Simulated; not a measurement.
# Cl4Li4, a composed functional: a self-consistent calculation at fixed positions

Program: an electronic-structure code (development build), plane waves with its own PAW datasets. The cell is a crystal's, with a point defect. It was generated, and needn't be a real material.

## Input

Lengths are in Å, energies in eV and positions fractional. Keys for the starting density, mixing and convergence are left out.

```yaml
crystal:
  lattice:
    - [3.656452, 0.001451, 0.000971]
    - [0.002488, 6.270358, -0.002436]
    - [-0.053116, -0.002413, 6.15922]
  atoms:
    - { symbol: Cl, position: [0.172747, 0.500938, 0.45966] }
    - { symbol: Li, position: [0.636932, 0.023253, 0.453178] }
    - { symbol: Li, position: [0.143199, 0.486938, 0.967372] }
    - { symbol: Li, position: [0.649929, 0.023783, 0.949431] }
    - { symbol: Cl, position: [0.209645, 0.17066, 0.701742] }
    - { symbol: Li, position: [0.630145, 0.663927, 0.687164] }
    - { symbol: Cl, position: [0.113991, 0.847371, 0.196961] }
    - { symbol: Cl, position: [0.622525, 0.367841, 0.206512] }
kpoints:
  mp_grid: { grid: [5, 3, 3], shift: [0.5, 0.0, 0.5] }
magnetization:
  spin_polarized: false
scf:
  occupations: { method: fermi_dirac }
  lower_state_search: "off"
hamiltonian:
  pseudopotentials: { kind: paw }
  xc: { exchange: { slater: 0.77, rpw86: 0.23 }, correlation: pbe }
basis:
  ecutwfc: 420
```

## Result

- Free energy: -4978.2554 eV per cell, -622.2819 eV per atom (its zero depends on the PAW datasets)
- Energy extrapolated to zero smearing: -4978.2536 eV per cell
- Valence electrons: 40
- k-points at the start of the run: 23
- Spin: not polarised

Electrons near each atom are the smooth valence density's integral over a sphere (radii in Å: Cl 1.28, Li 1.40). The spheres may overlap, only waves up to 11 Å⁻¹ are summed, and the values aren't ionic charges.

| Atom | Electrons |
|---|---|
| Cl 1 | 6.26 |
| Li 2 | 2.60 |
| Li 3 | 2.66 |
| Li 4 | 2.67 |
| Cl 5 | 6.20 |
| Li 6 | 2.52 |
| Cl 7 | 6.17 |
| Cl 8 | 6.23 |

Long-wave Fourier components of the smooth valence density, as its integral over the cell times exp(-iG·r), in electrons:

| h k l | d, Å | Re | Im |
|---|---|---|---|
| 0 1 0 | 6.270 | -2.59 | -3.68 |
| 0 0 1 | 6.159 | -2.53 | -4.52 |
| 0 1 -1 | 4.396 | -0.32 | -2.10 |
| 0 1 1 | 4.392 | 5.69 | 3.35 |
| 1 0 0 | 3.656 | 0.81 | -5.12 |
| 1 1 0 | 3.160 | -0.59 | 4.72 |
| 1 -1 0 | 3.158 | -0.66 | -0.79 |
| 1 0 -1 | 3.156 | -1.96 | 2.85 |
| 0 2 0 | 3.135 | 4.73 | 1.46 |
| 1 0 1 | 3.133 | 1.90 | 1.78 |
| 0 0 2 | 3.080 | -2.19 | -3.24 |
| 1 1 -1 | 2.820 | -1.77 | 8.62 |
| 1 -1 -1 | 2.818 | 4.13 | -7.97 |
| 1 1 1 | 2.803 | 7.87 | -8.11 |

This state isn't known to be the ground state.
